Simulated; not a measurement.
# I4As3K, r2SCAN: a self-consistent calculation at fixed positions

Program: an electronic-structure code (development build), plane waves with its own PAW datasets. The cell is a known structure type with other elements put in, at an estimated volume, with no exact symmetry. It was generated, and needn't be a real material.

## Input

Lengths are in Å, energies in eV and positions fractional. Keys for the starting density, mixing and convergence are left out.

```yaml
crystal:
  lattice:
    - [2.45690526, 4.12111901, -0.05962391]
    - [-2.49168239, 4.14119767, -0.07211896]
    - [0.04504387, -2.95772422, 13.44750208]
  atoms:
    - { symbol: I, position: [0.130899, 0.086251, 0.27156] }
    - { symbol: I, position: [0.88707, 0.953517, 0.733568] }
    - { symbol: I, position: [0.311754, 0.352612, 0.93904] }
    - { symbol: I, position: [0.697529, 0.738694, 0.119932] }
    - { symbol: As, position: [0.330414, 0.189732, 0.698798] }
    - { symbol: As, position: [0.850877, 0.74461, 0.331703] }
    - { symbol: As, position: [0.055513, 0.967525, 0.000724] }
    - { symbol: K, position: [0.534922, 0.47209, 0.483489] }
kpoints:
  mp_grid: { grid: [4, 4, 2], shift: [0.5, 0.5, 0.5] }
magnetization:
  spin_polarized: false
scf:
  occupations: { method: gaussian, width: 0.0262 }
  lower_state_search: "off"
hamiltonian:
  pseudopotentials: { kind: paw }
  xc: r2scan
basis:
  ecutwfc: 500
```

## Result

- Free energy: -46244.5711 eV per cell, -5780.5714 eV per atom (its zero depends on the PAW datasets)
- Energy extrapolated to zero smearing: -46244.5703 eV per cell
- Valence electrons: 122
- k-points at the start of the run: 16
- Spin: not polarised

Electrons near each atom are the smooth valence density's integral over a sphere (radii in Å: I 1.40, As 1.40, K 1.40). The spheres may overlap, only waves up to 11 Å⁻¹ are summed, and the values aren't ionic charges.

| Atom | Electrons |
|---|---|
| I 1 | 15.03 |
| I 2 | 15.14 |
| I 3 | 15.07 |
| I 4 | 15.07 |
| As 5 | 14.02 |
| As 6 | 13.82 |
| As 7 | 13.69 |
| K 8 | 7.80 |

Long-wave Fourier components of the smooth valence density, as its integral over the cell times exp(-iG·r), in electrons:

| h k l | d, Å | Re | Im |
|---|---|---|---|
| 0 0 1 | 13.399 | 17.6 | -4.90 |
| 0 0 2 | 6.699 | -14.3 | 1.27 |
| 0 0 3 | 4.466 | 34.4 | -7.41 |
| 0 1 0 | 4.228 | 23.9 | 1.75 |
| 1 0 0 | 4.201 | 15.6 | -4.39 |
| 0 1 -1 | 4.185 | -17.0 | -2.76 |
| 1 0 -1 | 4.149 | -7.62 | 0.54 |
| 1 1 -1 | 4.121 | 24.3 | -4.51 |
| 1 1 0 | 4.021 | -12.2 | 10.3 |
| 0 1 1 | 3.894 | 28.4 | 5.44 |
| 1 0 1 | 3.882 | 19.2 | -16.9 |
| 1 1 -2 | 3.862 | 28.7 | -3.89 |
| 0 1 -2 | 3.796 | -29.1 | 8.35 |
| 1 0 -2 | 3.761 | -22.9 | -14.7 |

This state isn't known to be the ground state.
